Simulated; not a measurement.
# SrO6GeTe, r2SCAN: a self-consistent calculation at fixed positions

Program: an electronic-structure code (development build), plane waves with its own PAW datasets. The cell is strained, with displaced atoms. It was generated, and needn't be a real material.

## Input

Lengths are in Å, energies in eV and positions fractional. Keys for the starting density, mixing and convergence are left out.

```yaml
crystal:
  lattice:
    - [2.538329, 4.363216, -0.019549]
    - [-2.559594, 4.375493, 0.006493]
    - [-0.027781, -0.008041, 5.375247]
  atoms:
    - { symbol: Sr, position: [0.003031, 0.000978, 0.971889] }
    - { symbol: O, position: [0.403261, 0.606954, 0.29751] }
    - { symbol: O, position: [0.053518, 0.327852, 0.309037] }
    - { symbol: O, position: [0.634114, 0.026127, 0.372556] }
    - { symbol: O, position: [0.044706, 0.573509, 0.710877] }
    - { symbol: O, position: [0.592399, 0.398845, 0.755908] }
    - { symbol: O, position: [0.374258, 0.997629, 0.682256] }
    - { symbol: Ge, position: [0.670754, 0.644626, 0.511334] }
    - { symbol: Te, position: [0.371734, 0.339044, 0.516046] }
kpoints:
  mp_grid: { grid: [4, 4, 4], shift: [0.5, 0.0, 0.0] }
magnetization:
  spin_polarized: false
scf:
  occupations: { method: fermi_dirac, width: 0.0145 }
  lower_state_search: "off"
hamiltonian:
  pseudopotentials: { kind: paw }
  xc: r2scan
basis:
  ecutwfc: 500
```

## Result

- Free energy: -18262.9333 eV per cell, -2029.2148 eV per atom (its zero depends on the PAW datasets)
- Energy extrapolated to zero smearing: -18262.9333 eV per cell
- Valence electrons: 76
- k-points at the start of the run: 32
- Spin: not polarised

Electrons near each atom are the smooth valence density's integral over a sphere (radii in Å: Sr 1.40, O 0.95, Ge 1.40, Te 1.40). The spheres may overlap, only waves up to 11 Å⁻¹ are summed, and the values aren't ionic charges.

| Atom | Electrons |
|---|---|
| Sr 1 | 8.04 |
| O 2 | 5.85 |
| O 3 | 5.73 |
| O 4 | 6.03 |
| O 5 | 5.86 |
| O 6 | 5.89 |
| O 7 | 5.85 |
| Ge 8 | 13.83 |
| Te 9 | 16.48 |

Long-wave Fourier components of the smooth valence density, as the integral over the cell of the density times exp(-iG·r), in electrons:

| h k l | d, Å | Re | Im |
|---|---|---|---|
| 0 0 1 | 5.375 | -28.3 | 4.98 |
| 0 1 0 | 4.413 | -11.6 | -4.18 |
| 1 0 0 | 4.394 | -12.7 | -1.98 |
| 1 1 0 | 4.369 | -4.57 | 1.46 |
| 0 1 1 | 3.423 | 13.4 | -0.34 |
| 1 0 -1 | 3.419 | 18.4 | -0.07 |
| 0 1 -1 | 3.398 | 14.9 | 2.46 |
| 1 1 -1 | 3.396 | 16.7 | -0.76 |
| 1 1 1 | 3.385 | 14.8 | -2.22 |
| 1 0 1 | 3.385 | 19.2 | -1.96 |
| 0 0 2 | 2.688 | 3.47 | 3.02 |
| 1 -1 0 | 2.549 | 11.9 | -0.06 |
| 1 2 0 | 2.534 | 9.63 | 0.64 |
| 2 1 0 | 2.524 | 5.23 | -1.35 |

This state isn't known to be the ground state.
